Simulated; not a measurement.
# La2H8Si2, a composed functional: a self-consistent calculation at fixed positions

Program: an electronic-structure code (development build), plane waves with its own PAW datasets. The cell is a known structure type with other elements put in, at an estimated volume. It was generated, and needn't be a real material.

## Input

Lengths are in Å, energies in eV and positions fractional. Keys for the starting density, mixing and convergence are left out.

```yaml
crystal:
  lattice:
    - [4.710679, 0.0, 0.0]
    - [0.0, 4.710679, 0.0]
    - [0.0, 0.0, 6.608689]
  atoms:
    - { symbol: La, position: [0.75, 0.25, 0.25] }
    - { symbol: La, position: [0.25, 0.75, 0.75] }
    - { symbol: H, position: [0.25, 0.54, 0.144] }
    - { symbol: H, position: [0.96, 0.25, 0.644] }
    - { symbol: H, position: [0.25, 0.96, 0.144] }
    - { symbol: H, position: [0.54, 0.25, 0.644] }
    - { symbol: H, position: [0.75, 0.46, 0.856] }
    - { symbol: H, position: [0.46, 0.75, 0.356] }
    - { symbol: H, position: [0.75, 0.04, 0.856] }
    - { symbol: H, position: [0.04, 0.75, 0.356] }
    - { symbol: Si, position: [0.75, 0.25, 0.75] }
    - { symbol: Si, position: [0.25, 0.75, 0.25] }
kpoints:
  mp_grid: { grid: [4, 4, 3], shift: [0.0, 0.0, 0.5] }
magnetization:
  spin_polarized: false
scf:
  occupations: { method: fermi_dirac }
  lower_state_search: "off"
hamiltonian:
  pseudopotentials: { kind: paw }
  xc: { exchange: r2scan, correlation: pbe }
basis:
  ecutwfc: 500
```

## Result

- Free energy: -13924.1496 eV per cell, -1160.3458 eV per atom (its zero depends on the PAW datasets)
- Energy extrapolated to zero smearing: -13924.1077 eV per cell
- Valence electrons: 38
- k-points at the start of the run: 12
- Spin: not polarised

Electrons near each atom are the smooth valence density's integral over a sphere (radii in Å: La 1.40, H 0.66, Si 1.40). The spheres may overlap, only waves up to 11 Å⁻¹ are summed, and the values aren't ionic charges.

| Atom | Electrons |
|---|---|
| La 1 | 8.20 |
| La 2 | 8.20 |
| H 3 | 0.92 |
| H 4 | 0.92 |
| H 5 | 0.92 |
| H 6 | 0.92 |
| H 7 | 0.92 |
| H 8 | 0.92 |
| H 9 | 0.92 |
| H 10 | 0.92 |
| Si 11 | 5.42 |
| Si 12 | 5.42 |

Long-wave Fourier components of the smooth valence density, as its integral over the cell times exp(-iG·r), in electrons:

| h k l | d, Å | Re | Im |
|---|---|---|---|
| 0 1 1 | 3.836 | -4.32 | 0.00 |
| 0 1 -1 | 3.836 | 4.32 | 0.00 |
| 1 0 1 | 3.836 | 4.32 | 0.00 |
| 1 0 -1 | 3.836 | -4.32 | 0.00 |
| 1 1 0 | 3.331 | 13.5 | 0.00 |
| 1 -1 0 | 3.331 | -13.5 | 0.00 |
| 0 0 2 | 3.304 | -13.3 | 0.00 |
| 0 1 2 | 2.705 | -1.76 | 0.00 |
| 0 1 -2 | 2.705 | 1.76 | 0.00 |
| 1 0 2 | 2.705 | -1.76 | 0.00 |
| 1 0 -2 | 2.705 | 1.76 | 0.00 |
| 0 2 0 | 2.355 | -6.12 | 0.00 |
| 2 0 0 | 2.355 | -6.12 | 0.00 |
| 1 1 2 | 2.346 | -5.96 | 0.00 |

This state isn't known to be the ground state.
